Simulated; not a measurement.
# AgO2Ca2Cl2, a composed functional: a self-consistent calculation at fixed positions

Program: an electronic-structure code (development build), plane waves with its own PAW datasets. The cell is a known structure type with other elements put in, then strained and with its atoms displaced. It was generated, and needn't be a real material.

## Input

Lengths are in Å, energies in eV and positions fractional. Keys for the starting density, mixing and convergence are left out.

```yaml
crystal:
  lattice:
    - [-0.026308, 3.846148, -0.076516]
    - [3.921758, -0.026308, -0.045244]
    - [2.035352, 2.058114, -7.727643]
  atoms:
    - { symbol: Ag, position: [0.983289, 0.007743, 0.033092] }
    - { symbol: O, position: [0.534452, 0.954305, 0.974655] }
    - { symbol: O, position: [0.962526, 0.539454, 0.990427] }
    - { symbol: Ca, position: [0.355553, 0.35566, 0.233443] }
    - { symbol: Ca, position: [0.659453, 0.623867, 0.768853] }
    - { symbol: Cl, position: [0.18656, 0.248799, 0.61139] }
    - { symbol: Cl, position: [0.817818, 0.790182, 0.362752] }
kpoints:
  mp_grid: { grid: [5, 5, 3], shift: [0.0, 0.5, 0.5] }
magnetization:
  spin_polarized: false
scf:
  occupations: { method: fermi_dirac }
  lower_state_search: "off"
hamiltonian:
  pseudopotentials: { kind: paw }
  xc:
    exchange: { pbe: { weight: 1.0, kappa: 1.148, mu: 0.1331 } }
    correlation: lda
basis:
  ecutwfc: 420
```

## Result

- Free energy: -14509.3637 eV per cell, -2072.7662 eV per atom (its zero depends on the PAW datasets)
- Energy extrapolated to zero smearing: -14509.3555 eV per cell
- Valence electrons: 65
- k-points at the start of the run: 38
- Spin: not polarised

Electrons near each atom are the smooth valence density's integral over a sphere (radii in Å: Ag 1.40, O 0.95, Ca 1.40, Cl 1.28). The spheres may overlap, only waves up to 11 Å⁻¹ are summed, and the values aren't ionic charges.

| Atom | Electrons |
|---|---|
| Ag 1 | 18.83 |
| O 2 | 5.71 |
| O 3 | 5.72 |
| Ca 4 | 8.41 |
| Ca 5 | 8.45 |
| Cl 6 | 6.30 |
| Cl 7 | 6.34 |

Long-wave Fourier components of the smooth valence density, as its integral over the cell times exp(-iG·r), in electrons:

| h k l | d, Å | Re | Im |
|---|---|---|---|
| 0 0 1 | 7.661 | 21.9 | -3.06 |
| 0 0 2 | 3.830 | 10.4 | -3.47 |
| 0 1 1 | 3.820 | 8.42 | -1.39 |
| 0 1 0 | 3.777 | 6.75 | 1.24 |
| 1 0 1 | 3.763 | 5.83 | 1.13 |
| 1 0 0 | 3.694 | 10.3 | 4.07 |
| 0 1 2 | 3.146 | 8.85 | -2.65 |
| 1 0 2 | 3.131 | 9.63 | -4.23 |
| 0 1 -1 | 3.075 | 14.7 | 5.80 |
| 1 0 -1 | 3.014 | 14.0 | 6.71 |
| 1 -1 0 | 2.764 | 20.6 | 1.41 |
| 1 1 1 | 2.725 | 19.0 | -3.26 |
| 1 -1 1 | 2.610 | 1.22 | -2.57 |
| 1 1 2 | 2.604 | 4.04 | -6.11 |

This state isn't known to be the ground state.
